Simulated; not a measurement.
# Cs2HgSe2Pb6, r2SCAN with spin-orbit coupling: a self-consistent calculation at fixed positions

Program: an electronic-structure code (development build), plane waves with its own PAW datasets. The cell is a known structure type with other elements put in, at an estimated volume. It was generated, and needn't be a real material.

## Input

Lengths are in Å, energies in eV and positions fractional. Keys for the starting density, mixing and convergence are left out.

```yaml
crystal:
  lattice:
    - [6.970016, 0.0, 0.0]
    - [-3.485008, 6.036218, 0.0]
    - [-3.485008, 2.012073, 8.295999]
  atoms:
    - { symbol: Cs, position: [0.80169, 0.19831, 0.40497] }
    - { symbol: Cs, position: [0.19831, 0.80169, 0.59503] }
    - { symbol: Hg, position: [0.0, 0.0, 0.0] }
    - { symbol: Se, position: [0.63057, 0.36943, 0.89161] }
    - { symbol: Se, position: [0.36943, 0.63057, 0.10839] }
    - { symbol: Pb, position: [0.74897, 0.25103, 0.78901] }
    - { symbol: Pb, position: [0.74897, 0.70893, 0.78901] }
    - { symbol: Pb, position: [0.29107, 0.25103, 0.78901] }
    - { symbol: Pb, position: [0.25103, 0.74897, 0.21099] }
    - { symbol: Pb, position: [0.70893, 0.74897, 0.21099] }
    - { symbol: Pb, position: [0.25103, 0.29107, 0.21099] }
kpoints:
  mp_grid: { grid: [3, 3, 2], shift: [0.5, 0.5, 0.5] }
magnetization:
  noncollinear: true
  spin_orbit: true
scf:
  occupations: { method: cold, width: 0.0449 }
hamiltonian:
  pseudopotentials: { kind: paw_fr }
  xc: r2scan
basis:
  ecutwfc: 500
```

## Result

- Free energy: -107398.2536 eV per cell, -9763.4776 eV per atom (its zero depends on the PAW datasets)
- Energy extrapolated to zero smearing: -107398.2528 eV per cell
- Valence electrons: 154
- k-points at the start of the run: 6
- Spin: spinor wavefunctions, with every site's spin moment under 0.01 μB

Electrons near each atom are the smooth valence density's integral over a sphere (radii in Å: Cs 1.40, Hg 1.40, Se 1.40, Pb 1.40). The spheres may overlap, only waves up to 11 Å⁻¹ are summed, and the values aren't ionic charges.

| Atom | Electrons |
|---|---|
| Cs 1 | 6.71 |
| Cs 2 | 6.71 |
| Hg 3 | 18.86 |
| Se 4 | 17.14 |
| Se 5 | 17.14 |
| Pb 6 | 12.72 |
| Pb 7 | 12.71 |
| Pb 8 | 12.71 |
| Pb 9 | 12.72 |
| Pb 10 | 12.71 |
| Pb 11 | 12.71 |

Long-wave Fourier components of the smooth valence density, as its integral over the cell times exp(-iG·r), in electrons:

| h k l | d, Å | Re | Im |
|---|---|---|---|
| 0 0 1 | 8.296 | 47.9 | 0.00 |
| 1 0 0 | 5.866 | -3.96 | 0.00 |
| 0 1 0 | 5.866 | -3.96 | 0.00 |
| 1 -1 -1 | 5.866 | -3.98 | 0.00 |
| 0 1 1 | 5.431 | 26.5 | 0.00 |
| 1 0 -1 | 5.431 | 26.5 | 0.00 |
| 1 -1 0 | 5.431 | 26.5 | 0.00 |
| 1 0 1 | 4.332 | -28.9 | 0.00 |
| 0 1 -1 | 4.332 | -28.9 | 0.00 |
| 1 -1 -2 | 4.332 | -28.8 | 0.00 |
| 0 0 2 | 4.148 | -27.8 | 0.00 |
| 1 0 -2 | 3.840 | 51.1 | 0.00 |
| 0 1 2 | 3.840 | 51.1 | 0.00 |
| 1 -1 1 | 3.840 | 51.1 | 0.00 |

This state isn't known to be the ground state.
